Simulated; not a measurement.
# W2Sb6, PBE: a self-consistent calculation at fixed positions

Program: an electronic-structure code (development build), plane waves with its own PAW datasets. The cell is a known structure type with other elements put in, at an estimated volume. It was generated, and needn't be a real material.

## Input

Lengths are in Å, energies in eV and positions fractional. Keys for the starting density, mixing and convergence are left out.

```yaml
crystal:
  lattice:
    - [7.30304666, 0.0, 0.0]
    - [0.0, 7.30304666, 0.0]
    - [0.0, 0.0, 5.41872251]
  atoms:
    - { symbol: W, position: [0.25, 0.25, 0.9336] }
    - { symbol: W, position: [0.75, 0.75, 0.0664] }
    - { symbol: Sb, position: [0.0, 0.0, 0.0] }
    - { symbol: Sb, position: [0.5, 0.0, 0.0] }
    - { symbol: Sb, position: [0.5, 0.5, 0.0] }
    - { symbol: Sb, position: [0.0, 0.5, 0.0] }
    - { symbol: Sb, position: [0.25, 0.25, 0.494] }
    - { symbol: Sb, position: [0.75, 0.75, 0.506] }
kpoints:
  mp_grid: { grid: [3, 3, 4], shift: [0.5, 0.5, 0.5] }
magnetization:
  spin_polarized: true
  magnetic_field: -241.87
scf:
  occupations: { method: fermi_dirac }
hamiltonian:
  pseudopotentials: { kind: paw }
  xc: pbe
basis:
  ecutwfc: 420
```

## Result

- Free energy: -59669.4363 eV per cell, -7458.6795 eV per atom (its zero depends on the PAW datasets)
- Energy extrapolated to zero smearing: -59669.2465 eV per cell
- Valence electrons: 118
- k-points at the start of the run: 6
- Spin: collinear
- Total spin moment of the cell: about -0.7 μB

Electrons near each atom are the smooth valence density's integral over a sphere (radii in Å: W 1.40, Sb 1.40). The spheres may overlap, only waves up to 11 Å⁻¹ are summed, and the values aren't ionic charges. The spin moments are the program's own, from other spheres that don't overlap.

| Atom | Electrons | Spin moment, μB |
|---|---|---|
| W 1 | 12.72 | -0.03 |
| W 2 | 12.72 | -0.03 |
| Sb 3 | 13.14 | -0.04 |
| Sb 4 | 13.14 | -0.04 |
| Sb 5 | 13.14 | -0.04 |
| Sb 6 | 13.14 | -0.04 |
| Sb 7 | 13.19 | -0.02 |
| Sb 8 | 13.19 | -0.02 |

Long-wave Fourier components of the smooth valence density, as its integral over the cell times exp(-iG·r), in electrons:

| h k l | d, Å | Re | Im |
|---|---|---|---|
| 0 0 1 | 5.419 | 45.4 | 0.00 |
| 1 1 0 | 5.164 | -46.6 | 0.00 |
| 1 -1 0 | 5.164 | 46.6 | 0.00 |
| 0 1 1 | 4.352 | 7.48 | 0.00 |
| 0 1 -1 | 4.352 | -7.48 | 0.00 |
| 1 0 1 | 4.352 | 7.48 | 0.00 |
| 1 0 -1 | 4.352 | -7.48 | 0.00 |
| 1 1 1 | 3.738 | 4.02 | 0.00 |
| 1 1 -1 | 3.738 | 4.02 | 0.00 |
| 1 -1 1 | 3.738 | -4.02 | 0.00 |
| 1 -1 -1 | 3.738 | -4.02 | 0.00 |
| 0 2 0 | 3.651 | 2.54 | 0.00 |
| 2 0 0 | 3.651 | 2.54 | 0.00 |
| 0 2 1 | 3.028 | 40.0 | 0.00 |

This state isn't known to be the ground state.
